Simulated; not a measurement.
# W2Cl12, PBE: a self-consistent calculation at fixed positions

Program: an electronic-structure code (development build), plane waves with its own PAW datasets. The cell is disordered. It was generated, and needn't be a real material.

## Input

Lengths are in Å, energies in eV and positions fractional. Keys for the starting density, mixing and convergence are left out.

```yaml
crystal:
  lattice:
    - [6.004065, -0.738113, -1.26988]
    - [0.644845, 6.972002, -2.086947]
    - [-0.842748, -0.514909, 10.020412]
  atoms:
    - { symbol: W, position: [0.292266, 0.032503, 0.36726] }
    - { symbol: W, position: [0.973251, 0.033882, 0.730034] }
    - { symbol: Cl, position: [0.003805, 0.165293, 0.086354] }
    - { symbol: Cl, position: [0.829541, 0.466969, 0.964653] }
    - { symbol: Cl, position: [0.422534, 0.288595, 0.730225] }
    - { symbol: Cl, position: [0.369824, 0.52813, 0.543168] }
    - { symbol: Cl, position: [0.287599, 0.611318, 0.006627] }
    - { symbol: Cl, position: [0.513968, 0.534759, 0.280831] }
    - { symbol: Cl, position: [0.679116, 0.861571, 0.051714] }
    - { symbol: Cl, position: [0.043766, 0.56536, 0.282534] }
    - { symbol: Cl, position: [0.850979, 0.572491, 0.711346] }
    - { symbol: Cl, position: [0.858827, 0.317405, 0.415286] }
    - { symbol: Cl, position: [0.789139, 0.895658, 0.361969] }
    - { symbol: Cl, position: [0.477847, 0.210468, 0.004128] }
kpoints:
  mp_grid: { grid: [3, 3, 2], shift: [0.5, 0.5, 0.0] }
magnetization:
  spin_polarized: false
scf:
  occupations: { method: fermi_dirac }
  lower_state_search: "off"
hamiltonian:
  pseudopotentials: { kind: paw }
  xc: pbe
basis:
  ecutwfc: 420
```

## Result

- Free energy: -33702.6468 eV per cell, -2407.3319 eV per atom (its zero depends on the PAW datasets)
- Energy extrapolated to zero smearing: -33702.0511 eV per cell
- Valence electrons: 112
- k-points at the start of the run: 10
- Spin: not polarised

Electrons near each atom are the smooth valence density's integral over a sphere (radii in Å: W 1.40, Cl 1.28). The spheres may overlap, only waves up to 11 Å⁻¹ are summed, and the values aren't ionic charges.

| Atom | Electrons |
|---|---|
| W 1 | 11.51 |
| W 2 | 11.53 |
| Cl 3 | 5.94 |
| Cl 4 | 5.91 |
| Cl 5 | 5.94 |
| Cl 6 | 5.93 |
| Cl 7 | 5.91 |
| Cl 8 | 5.92 |
| Cl 9 | 5.91 |
| Cl 10 | 5.93 |
| Cl 11 | 5.93 |
| Cl 12 | 5.95 |
| Cl 13 | 5.95 |
| Cl 14 | 5.93 |

Long-wave Fourier components of the smooth valence density, as its integral over the cell times exp(-iG·r), in electrons:

| h k l | d, Å | Re | Im |
|---|---|---|---|
| 0 0 1 | 9.070 | -0.01 | -7.70 |
| 0 1 0 | 6.852 | -1.30 | -9.00 |
| 0 1 -1 | 6.693 | -9.42 | 0.01 |
| 1 0 0 | 5.919 | 6.33 | 1.54 |
| 1 0 -1 | 5.771 | 3.03 | 0.16 |
| 1 1 -1 | 4.782 | 3.74 | -3.95 |
| 0 1 1 | 4.736 | 2.87 | -1.07 |
| 1 -1 0 | 4.647 | 11.8 | -1.69 |
| 0 1 -2 | 4.581 | -5.87 | -6.05 |
| 0 0 2 | 4.535 | -2.06 | 8.52 |
| 1 0 1 | 4.412 | -5.67 | 10.9 |
| 1 1 0 | 4.328 | 3.07 | -2.02 |
| 1 0 -2 | 4.233 | -13.4 | -0.07 |
| 1 -1 1 | 4.152 | 0.52 | 13.2 |

This state isn't known to be the ground state.
